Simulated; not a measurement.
# Rh2PbMn, r2SCAN +U with spin-orbit coupling: a self-consistent calculation at fixed positions

Program: an electronic-structure code (development build), plane waves with its own PAW datasets. The cell is strained, with displaced atoms. It was generated, and needn't be a real material.

## Input

Lengths are in Å, energies in eV and positions fractional. Keys for the starting density, mixing and convergence are left out.

```yaml
crystal:
  lattice:
    - [-0.070983, 3.204268, 3.196719]
    - [3.079101, 0.02677, 3.098966]
    - [3.064961, 3.092375, 0.04091]
  atoms:
    - { symbol: Rh, position: [0.223167, 0.291481, 0.219913], spin: 1, spin_axis: [0.70392, 0.71022, 0.0094] }
    - { symbol: Rh, position: [0.818689, 0.721804, 0.761137], spin: 1, spin_axis: [0.70392, 0.71022, 0.0094] }
    - { symbol: Pb, position: [0.513015, 0.468661, 0.551353] }
    - { symbol: Mn, position: [0.012786, 0.998198, 0.903373], spin: 4.5, spin_axis: [0.70392, 0.71022, 0.0094] }
kpoints:
  mp_grid: { grid: [5, 5, 5], shift: [0.0, 0.0, 0.0] }
magnetization:
  noncollinear: true
  spin_orbit: true
scf:
  occupations: { method: fermi_dirac, width: 0.0243 }
hamiltonian:
  pseudopotentials: { kind: paw_fr }
  xc: r2scan
  hubbard:
    projectors: all-electron-ortho-atomic
    sites: [{ species: Mn, l: d, u_eff: 4.99 }]
basis:
  ecutwfc: 500
```

## Result

- Free energy: -28604.5222 eV per cell, -7151.1306 eV per atom (its zero depends on the PAW datasets)
- Energy extrapolated to zero smearing: -28604.5202 eV per cell
- Valence electrons: 63
- k-points at the start of the run: 125
- Spin: spinor wavefunctions
- Total spin moment of the cell: about (3.4, 3.5, 0.0) μB

Electrons near each atom are the smooth valence density's integral over a sphere (radii in Å: Rh 1.40, Pb 1.40, Mn 1.40). The spheres may overlap, only waves up to 11 Å⁻¹ are summed, and the values aren't ionic charges. The spin moments are the program's own, under a smooth weight round each atom that overlaps its neighbours', so an atom can show some of a neighbour's spin and they needn't add up to the total.

| Atom | Electrons | Spin moment (x, y, z), μB |
|---|---|---|
| Rh 1 | 16.67 | 0.15, 0.15, 0.00 |
| Rh 2 | 16.66 | 0.18, 0.18, 0.00 |
| Pb 3 | 12.57 | 0.01, 0.00, 0.00 |
| Mn 4 | 14.65 | 2.87, 2.90, 0.04 |

Eigenvalues of the Hubbard occupation matrices (spin and orbital together):

- Mn 4 3d: 0.05 0.06 0.08 0.10 0.13 0.98 0.98 0.99 0.99 0.99

Long-wave Fourier components of the smooth valence density, as its integral over the cell times exp(-iG·r), in electrons:

| h k l | d, Å | Re | Im |
|---|---|---|---|
| 1 0 0 | 3.714 | 9.87 | -1.17 |
| 1 1 1 | 3.603 | -4.08 | 8.27 |
| 0 1 0 | 3.563 | -2.63 | -1.35 |
| 0 0 1 | 3.542 | 4.15 | 9.40 |
| 1 0 1 | 3.132 | -3.89 | 3.72 |
| 1 1 0 | 3.125 | -3.56 | 4.04 |
| 0 1 1 | 3.106 | -5.81 | 4.79 |
| 2 1 1 | 2.262 | 26.1 | -1.15 |
| 1 -1 0 | 2.236 | 26.8 | -3.40 |
| 1 0 -1 | 2.222 | 26.4 | -7.03 |
| 1 2 1 | 2.184 | 26.9 | 1.85 |
| 1 1 2 | 2.177 | 21.8 | 4.16 |
| 0 1 -1 | 2.165 | 25.0 | -3.58 |
| 2 0 1 | 1.927 | -5.24 | 6.76 |

This state isn't known to be the ground state.
